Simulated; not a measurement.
# Cl8Ag5Pd, r2SCAN: a self-consistent calculation at fixed positions

Program: an electronic-structure code (development build), plane waves with its own PAW datasets. The cell is a crystal's, with a point defect. It was generated, and needn't be a real material.

## Input

Lengths are in Å, energies in eV and positions fractional. Keys for the starting density, mixing and convergence are left out.

```yaml
crystal:
  lattice:
    - [5.134229, 4.077162, -0.029339]
    - [5.109253, -4.045868, -0.038593]
    - [0.054396, -0.009285, -8.093249]
  atoms:
    - { symbol: Cl, position: [0.764306, 0.771058, 0.990686] }
    - { symbol: Cl, position: [0.726054, 0.724253, 0.509535] }
    - { symbol: Cl, position: [0.231168, 0.230851, 0.006955] }
    - { symbol: Cl, position: [0.263841, 0.251131, 0.5036] }
    - { symbol: Ag, position: [0.981208, 0.996809, 0.99931] }
    - { symbol: Pd, position: [0.490907, 0.497975, 0.497608] }
    - { symbol: Ag, position: [0.959824, 0.537986, 0.743046] }
    - { symbol: Ag, position: [0.519711, 0.975167, 0.242636] }
    - { symbol: Ag, position: [0.009108, 0.484666, 0.253883] }
    - { symbol: Ag, position: [0.471894, 0.029657, 0.759424] }
    - { symbol: Cl, position: [0.819944, 0.189001, 0.791222] }
    - { symbol: Cl, position: [0.679763, 0.321027, 0.304476] }
    - { symbol: Cl, position: [0.173549, 0.814617, 0.209679] }
    - { symbol: Cl, position: [0.319507, 0.69549, 0.709331] }
kpoints:
  mp_grid: { grid: [3, 3, 3], shift: [0.5, 0.0, 0.5] }
magnetization:
  spin_polarized: false
scf:
  occupations: { method: fermi_dirac }
  lower_state_search: "off"
hamiltonian:
  pseudopotentials: { kind: paw }
  xc: r2scan
total_charge: 2
basis:
  ecutwfc: 500
```

## Result

- Free energy: -53692.3288 eV per cell, -3835.1663 eV per atom (its zero depends on the PAW datasets)
- Energy extrapolated to zero smearing: -53692.2012 eV per cell
- Valence electrons: 167
- k-points at the start of the run: 14
- Spin: not polarised

Electrons near each atom are the smooth valence density's integral over a sphere (radii in Å: Cl 1.28, Ag 1.40, Pd 1.40). The spheres may overlap, only waves up to 11 Å⁻¹ are summed, and the values aren't ionic charges.

| Atom | Electrons |
|---|---|
| Cl 1 | 6.19 |
| Cl 2 | 6.16 |
| Cl 3 | 6.10 |
| Cl 4 | 6.12 |
| Ag 5 | 18.23 |
| Pd 6 | 17.32 |
| Ag 7 | 17.76 |
| Ag 8 | 17.72 |
| Ag 9 | 17.74 |
| Ag 10 | 17.75 |
| Cl 11 | 6.21 |
| Cl 12 | 6.26 |
| Cl 13 | 6.18 |
| Cl 14 | 6.18 |

Long-wave Fourier components of the smooth valence density, as its integral over the cell times exp(-iG·r), in electrons:

| h k l | d, Å | Re | Im |
|---|---|---|---|
| 0 0 1 | 8.093 | 1.04 | 0.59 |
| 1 0 0 | 6.384 | 0.72 | 3.50 |
| 0 1 0 | 6.346 | 1.50 | 2.10 |
| 1 1 0 | 5.121 | -33.0 | 0.36 |
| 1 0 1 | 5.028 | 32.1 | 1.84 |
| 0 1 1 | 5.018 | 37.7 | 1.59 |
| 1 0 -1 | 4.996 | 33.9 | 2.57 |
| 0 1 -1 | 4.969 | 38.6 | -0.18 |
| 1 1 1 | 4.354 | -0.12 | 1.76 |
| 1 1 -1 | 4.302 | -0.14 | 2.73 |
| 1 -1 0 | 4.061 | -21.2 | -4.67 |
| 0 0 2 | 4.046 | -27.9 | 0.44 |
| 1 -1 -1 | 3.633 | -4.68 | 0.25 |
| 1 -1 1 | 3.627 | 5.90 | 3.40 |

This state isn't known to be the ground state.
